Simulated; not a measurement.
# RbLuO2, PBE: a self-consistent calculation at fixed positions

Program: an electronic-structure code (development build), plane waves with its own PAW datasets. The cell is strained, with displaced atoms. It was generated, and needn't be a real material.

## Input

Lengths are in Å, energies in eV and positions fractional. Keys for the starting density, mixing and convergence are left out.

```yaml
crystal:
  lattice:
    - [3.50322, -0.015047, -0.046819]
    - [-1.764641, 2.962862, 0.097334]
    - [-0.079212, -1.809962, 6.279189]
  atoms:
    - { symbol: Rb, position: [0.00105, 0.018537, 0.986562] }
    - { symbol: Lu, position: [0.534474, 0.997237, 0.516502] }
    - { symbol: O, position: [0.185464, 0.356265, 0.673011] }
    - { symbol: O, position: [0.813651, 0.604897, 0.337199] }
kpoints:
  mp_grid: { grid: [6, 6, 3], shift: [0.5, 0.5, 0.5] }
magnetization:
  spin_polarized: false
scf:
  occupations: { method: fermi_dirac }
  lower_state_search: "off"
hamiltonian:
  pseudopotentials: { kind: paw }
  xc: pbe
basis:
  ecutwfc: 420
```

## Result

- Free energy: -19139.7177 eV per cell, -4784.9294 eV per atom (its zero depends on the PAW datasets)
- Energy extrapolated to zero smearing: -19139.7177 eV per cell
- Valence electrons: 46
- k-points at the start of the run: 54
- Spin: not polarised

Electrons near each atom are the smooth valence density's integral over a sphere (radii in Å: Rb 1.40, Lu 1.40, O 0.95). The spheres may overlap, only waves up to 11 Å⁻¹ are summed, and the values aren't ionic charges.

| Atom | Electrons |
|---|---|
| Rb 1 | 7.55 |
| Lu 2 | 23.16 |
| O 3 | 5.75 |
| O 4 | 5.66 |

Long-wave Fourier components of the smooth valence density, as its integral over the cell times exp(-iG·r), in electrons:

| h k l | d, Å | Re | Im |
|---|---|---|---|
| 0 0 1 | 6.321 | -20.8 | 3.07 |
| 0 0 2 | 3.160 | 16.8 | -2.61 |
| 1 -1 0 | 3.008 | -9.18 | 4.05 |
| 1 0 0 | 2.966 | -8.96 | 3.64 |
| 0 1 -1 | 2.895 | -15.2 | -3.18 |
| 1 0 -1 | 2.860 | 11.7 | -2.54 |
| 0 1 0 | 2.860 | 14.3 | -0.94 |
| 1 -1 1 | 2.840 | 10.9 | -3.46 |
| 1 -1 -1 | 2.607 | 24.3 | -2.41 |
| 1 0 1 | 2.539 | 22.9 | -4.74 |
| 0 1 -2 | 2.452 | 25.1 | 3.95 |
| 0 1 1 | 2.389 | -4.67 | 1.83 |
| 1 0 -2 | 2.351 | -7.56 | -0.04 |
| 1 -1 2 | 2.309 | -6.13 | 6.07 |

This state isn't known to be the ground state.
